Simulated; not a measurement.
# SiEuO4Li2, PBE +U: a self-consistent calculation at fixed positions

Program: an electronic-structure code (development build), plane waves with its own PAW datasets. The cell is a known structure type with other elements put in, at an estimated volume. It was generated, and needn't be a real material.

## Input

Lengths are in Å, energies in eV and positions fractional. Keys for the starting density, mixing and convergence are left out.

```yaml
crystal:
  lattice:
    - [-2.59867813, 2.59867813, 3.33961275]
    - [2.59867813, -2.59867813, 3.33961275]
    - [2.59867813, 2.59867813, -3.33961275]
  atoms:
    - { symbol: Si, position: [0.0, 0.0, 0.0] }
    - { symbol: Eu, position: [0.5, 0.5, 0.0] }
    - { symbol: O, position: [0.331, 0.331, 0.378] }
    - { symbol: O, position: [0.669, 0.047, 0.0] }
    - { symbol: O, position: [0.953, 0.953, 0.622] }
    - { symbol: O, position: [0.047, 0.669, 0.0] }
    - { symbol: Li, position: [0.75, 0.25, 0.5] }
    - { symbol: Li, position: [0.25, 0.75, 0.5] }
kpoints:
  mp_grid: { grid: [5, 5, 5], shift: [0.5, 0.5, 0.5] }
magnetization:
  spin_polarized: true
scf:
  occupations: { method: methfessel_paxton, width: 0.0168 }
hamiltonian:
  pseudopotentials: { kind: paw }
  xc: pbe
  hubbard:
    projectors: all-electron-ortho-atomic
    sites: [{ species: Eu, l: f, u: 5.1, j: 0.57 }]
basis:
  ecutwfc: 420
```

## Result

- Free energy: -12092.3132 eV per cell, -1511.5391 eV per atom (its zero depends on the PAW datasets)
- Energy extrapolated to zero smearing: -12092.3132 eV per cell
- Valence electrons: 51
- k-points at the start of the run: 63 (the crystal's symmetry wasn't imposed)
- Spin: collinear
- Total spin moment of the cell: about 7.0 μB

Electrons near each atom are the smooth valence density's integral over a sphere (radii in Å: Si 1.40, Eu 1.40, O 0.95, Li 1.40). The spheres may overlap, only waves up to 11 Å⁻¹ are summed, and the values aren't ionic charges. The spin moments are the program's own, from other spheres that don't overlap.

| Atom | Electrons | Spin moment, μB |
|---|---|---|
| Si 1 | 6.47 | 0.00 |
| Eu 2 | 14.96 | 6.73 |
| O 3 | 5.80 | -0.01 |
| O 4 | 5.80 | -0.01 |
| O 5 | 5.80 | -0.01 |
| O 6 | 5.80 | -0.01 |
| Li 7 | 3.42 | 0.00 |
| Li 8 | 3.42 | 0.00 |

Eigenvalues of the Hubbard occupation matrices (spin up; spin down):

- Eu 2 4f: 0.99 0.99 0.99 0.99 1.00 1.00 1.00; 0.00 0.00 0.00 0.00 0.00 0.00 0.00

Long-wave Fourier components of the smooth valence density, as the integral over the cell of the density times exp(-iG·r), in electrons:

| h k l | d, Å | Re | Im |
|---|---|---|---|
| 0 1 0 | 4.102 | -5.50 | 0.00 |
| 0 1 -1 | 4.102 | -5.50 | 0.00 |
| 1 0 0 | 4.102 | -5.50 | 0.00 |
| 1 0 -1 | 4.102 | -5.50 | 0.00 |
| 0 0 1 | 3.675 | 11.7 | 0.00 |
| 1 -1 0 | 3.675 | 11.7 | 0.00 |
| 1 1 -1 | 3.340 | 3.82 | 0.00 |
| 1 -1 1 | 2.599 | 0.81 | 0.00 |
| 1 -1 -1 | 2.599 | 0.81 | 0.00 |
| 0 2 -1 | 2.472 | 11.6 | -13.2 |
| 1 1 0 | 2.472 | 11.6 | 13.2 |
| 1 1 -2 | 2.472 | 11.6 | 13.2 |
| 2 0 -1 | 2.472 | 11.6 | -13.2 |
| 0 1 1 | 2.195 | -9.15 | 6.94 |

This state isn't known to be the ground state.
